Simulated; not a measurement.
# Au3PtYb4Mg4, PBE: a self-consistent calculation at fixed positions

Program: an electronic-structure code (development build), plane waves with its own PAW datasets. The cell is a crystal's, with a point defect. It was generated, and needn't be a real material.

## Input

Lengths are in Å, energies in eV and positions fractional. Keys for the starting density, mixing and convergence are left out.

```yaml
crystal:
  lattice:
    - [7.327303, 0.006019, -0.0154]
    - [0.003556, 4.297705, -0.0054]
    - [-0.018031, -0.010703, 8.525993]
  atoms:
    - { symbol: Au, position: [0.279006, 0.273499, 0.368431] }
    - { symbol: Pt, position: [0.217921, 0.750392, 0.874384] }
    - { symbol: Au, position: [0.759261, 0.284434, 0.110053] }
    - { symbol: Au, position: [0.746736, 0.751127, 0.636246] }
    - { symbol: Yb, position: [0.016537, 0.245008, 0.676947] }
    - { symbol: Yb, position: [0.453318, 0.746623, 0.167627] }
    - { symbol: Yb, position: [0.516614, 0.235501, 0.821668] }
    - { symbol: Yb, position: [0.969036, 0.746673, 0.304102] }
    - { symbol: Mg, position: [0.14467, 0.248982, 0.072009] }
    - { symbol: Mg, position: [0.355824, 0.740648, 0.585261] }
    - { symbol: Mg, position: [0.640402, 0.258564, 0.441082] }
    - { symbol: Mg, position: [0.85761, 0.760428, 0.952448] }
kpoints:
  mp_grid: { grid: [3, 4, 2], shift: [0.0, 0.5, 0.0] }
magnetization:
  spin_polarized: false
scf:
  occupations: { method: fermi_dirac }
  lower_state_search: "off"
hamiltonian:
  pseudopotentials: { kind: paw }
  xc: pbe
basis:
  ecutwfc: 420
```

## Result

- Free energy: -114854.7378 eV per cell, -9571.2281 eV per atom (its zero depends on the PAW datasets)
- Energy extrapolated to zero smearing: -114854.5037 eV per cell
- Valence electrons: 211
- k-points at the start of the run: 12
- Spin: not polarised

Electrons near each atom are the smooth valence density's integral over a sphere (radii in Å: Au 1.40, Pt 1.40, Yb 1.40, Mg 1.40). The spheres may overlap, only waves up to 11 Å⁻¹ are summed, and the values aren't ionic charges.

| Atom | Electrons |
|---|---|
| Au 1 | 17.93 |
| Pt 2 | 17.00 |
| Au 3 | 17.96 |
| Au 4 | 17.91 |
| Yb 5 | 22.02 |
| Yb 6 | 22.04 |
| Yb 7 | 22.03 |
| Yb 8 | 22.02 |
| Mg 9 | 9.12 |
| Mg 10 | 9.04 |
| Mg 11 | 9.01 |
| Mg 12 | 9.18 |

Long-wave Fourier components of the smooth valence density, as its integral over the cell times exp(-iG·r), in electrons:

| h k l | d, Å | Re | Im |
|---|---|---|---|
| 0 0 1 | 8.526 | 5.96 | 0.70 |
| 1 0 0 | 7.327 | 1.23 | -0.84 |
| 1 0 -1 | 5.569 | -6.47 | -0.44 |
| 1 0 1 | 5.545 | -13.6 | -0.42 |
| 0 1 0 | 4.298 | -4.06 | -0.28 |
| 0 0 2 | 4.263 | -27.8 | -8.70 |
| 0 1 -1 | 3.842 | -14.7 | -3.25 |
| 0 1 1 | 3.834 | 16.3 | 9.50 |
| 1 1 0 | 3.710 | 0.61 | 4.23 |
| 1 -1 0 | 3.704 | -0.58 | -4.93 |
| 1 0 -2 | 3.692 | -29.0 | 7.45 |
| 1 0 2 | 3.678 | 22.2 | 1.56 |
| 2 0 0 | 3.664 | 9.05 | 10.3 |
| 1 1 -1 | 3.407 | 16.8 | -1.68 |

This state isn't known to be the ground state.
